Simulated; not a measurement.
# Cl12Ga4, a composed functional: a self-consistent calculation at fixed positions

Program: an electronic-structure code (development build), plane waves with its own PAW datasets. The cell is a slab in vacuum. It was generated, and needn't be a real material.

## Input

Lengths are in Å, energies in eV and positions fractional. Keys for the starting density, mixing and convergence are left out.

```yaml
crystal:
  lattice:
    - [6.579642, 0.0, 0.0]
    - [0.278015, -9.449937, 0.0]
    - [0.0, 0.0, 19.167539]
  atoms:
    - { symbol: Cl, position: [0.358876, 0.645642, 0.133452] }
    - { symbol: Cl, position: [0.845281, 0.160558, 0.308876] }
    - { symbol: Cl, position: [0.127978, 0.875953, 0.047815] }
    - { symbol: Cl, position: [0.616974, 0.388996, 0.225861] }
    - { symbol: Cl, position: [0.620764, 0.941631, 0.087146] }
    - { symbol: Cl, position: [0.108593, 0.457299, 0.264308] }
    - { symbol: Cl, position: [0.864073, 0.573874, 0.091735] }
    - { symbol: Cl, position: [0.357219, 0.087864, 0.270317] }
    - { symbol: Cl, position: [0.998268, 0.195057, 0.129915] }
    - { symbol: Cl, position: [0.49006, 0.711261, 0.306798] }
    - { symbol: Cl, position: [0.488557, 0.320946, 0.045847] }
    - { symbol: Cl, position: [0.975921, 0.828295, 0.226823] }
    - { symbol: Ga, position: [0.438364, 0.790185, 0.045992] }
    - { symbol: Ga, position: [0.934833, 0.302574, 0.224196] }
    - { symbol: Ga, position: [0.055205, 0.723141, 0.13299] }
    - { symbol: Ga, position: [0.525742, 0.238639, 0.307726] }
kpoints:
  mp_grid: { grid: [3, 2, 1], shift: [0.5, 0.5, 0.0] }
magnetization:
  spin_polarized: false
scf:
  occupations: { method: fermi_dirac }
  lower_state_search: "off"
hamiltonian:
  pseudopotentials: { kind: paw }
  xc: { exchange: r2scan, correlation: pbesol }
basis:
  ecutwfc: 500
```

## Result

- Free energy: -28231.8645 eV per cell, -1764.4915 eV per atom (its zero depends on the PAW datasets)
- Energy extrapolated to zero smearing: -28231.6439 eV per cell
- Valence electrons: 136
- k-points at the start of the run: 3
- Spin: not polarised

Electrons near each atom are the smooth valence density's integral over a sphere (radii in Å: Cl 1.28, Ga 1.40). The spheres may overlap, only waves up to 11 Å⁻¹ are summed, and the values aren't ionic charges.

| Atom | Electrons |
|---|---|
| Cl 1 | 6.37 |
| Cl 2 | 6.35 |
| Cl 3 | 6.34 |
| Cl 4 | 6.32 |
| Cl 5 | 6.29 |
| Cl 6 | 6.35 |
| Cl 7 | 6.32 |
| Cl 8 | 6.36 |
| Cl 9 | 6.27 |
| Cl 10 | 6.06 |
| Cl 11 | 6.05 |
| Cl 12 | 6.27 |
| Ga 13 | 12.33 |
| Ga 14 | 12.74 |
| Ga 15 | 12.77 |
| Ga 16 | 12.47 |

Long-wave Fourier components of the smooth valence density, as its integral over the cell times exp(-iG·r), in electrons:

| h k l | d, Å | Re | Im |
|---|---|---|---|
| 0 0 1 | 19.168 | 48.2 | -99.4 |
| 0 0 2 | 9.584 | -31.4 | -39.2 |
| 0 1 0 | 9.450 | -2.73 | 0.40 |
| 0 1 1 | 8.476 | -10.7 | 29.3 |
| 0 1 -1 | 8.476 | 11.2 | 18.5 |
| 0 1 2 | 6.729 | 34.0 | 35.0 |
| 0 1 -2 | 6.729 | -16.8 | 25.8 |
| 1 0 0 | 6.577 | -1.01 | -1.44 |
| 0 0 3 | 6.389 | 9.26 | -0.93 |
| 1 0 1 | 6.221 | 5.84 | -12.5 |
| 1 0 -1 | 6.221 | 0.61 | -1.25 |
| 1 1 0 | 5.474 | 14.4 | -0.52 |
| 1 0 2 | 5.423 | -18.4 | -26.6 |
| 1 0 -2 | 5.423 | -8.34 | 10.2 |

This state isn't known to be the ground state.
